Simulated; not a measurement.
# I, LDA: a self-consistent calculation at fixed positions

Program: an electronic-structure code (development build), plane waves with its own PAW datasets. The system is an isolated atom, molecule or cluster in a periodic box.

## Input

Lengths are in Å, energies in eV and positions fractional. Keys for the starting density, mixing and convergence are left out.

```yaml
crystal:
  lattice:
    - [9.770574, 0.0, 0.0]
    - [0.0, 10.144544, 0.0]
    - [0.0, 0.0, 9.683644]
  atoms:
    - { symbol: I, position: [0.54881, 0.667282, 0.632671] }
kpoints:
  mp_grid: { grid: [1, 1, 1], shift: [0.0, 0.0, 0.0] }
magnetization:
  spin_polarized: false
scf:
  occupations: { method: fermi_dirac }
  lower_state_search: "off"
hamiltonian:
  pseudopotentials: { kind: paw }
  xc: lda
basis:
  ecutwfc: 420
```

## Result

- Free energy: -7354.1094 eV per cell, -7354.1094 eV per atom (its zero depends on the PAW datasets)
- Energy extrapolated to zero smearing: -7353.9742 eV per cell
- Valence electrons: 17
- k-points at the start of the run: 1
- Spin: not polarised

Electrons near each atom are the smooth valence density's integral over a sphere (radii in Å: I 1.40). The spheres may overlap, only waves up to 11 Å⁻¹ are summed, and the values aren't ionic charges.

| Atom | Electrons |
|---|---|
| I 1 | 14.89 |

Long-wave Fourier components of the smooth valence density, as its integral over the cell times exp(-iG·r), in electrons:

| h k l | d, Å | Re | Im |
|---|---|---|---|
| 0 1 0 | 10.145 | -7.99 | 14.0 |
| 1 0 0 | 9.771 | -15.3 | 4.84 |
| 0 0 1 | 9.684 | -10.8 | 11.8 |
| 1 1 0 | 7.037 | 3.21 | -14.8 |
| 1 -1 0 | 7.037 | 11.2 | 10.3 |
| 0 1 1 | 7.005 | -4.68 | -14.4 |
| 0 1 -1 | 7.005 | 14.8 | -3.27 |
| 1 0 1 | 6.878 | 6.30 | -13.7 |
| 1 0 -1 | 6.878 | 13.1 | 7.60 |
| 1 1 1 | 5.693 | 8.35 | 11.7 |
| 1 1 -1 | 5.693 | -12.4 | 7.19 |
| 1 -1 1 | 5.693 | -14.3 | 1.28 |
| 1 -1 -1 | 5.693 | 0.10 | -14.4 |
| 0 2 0 | 5.072 | -6.99 | -11.9 |

This state isn't known to be the ground state.
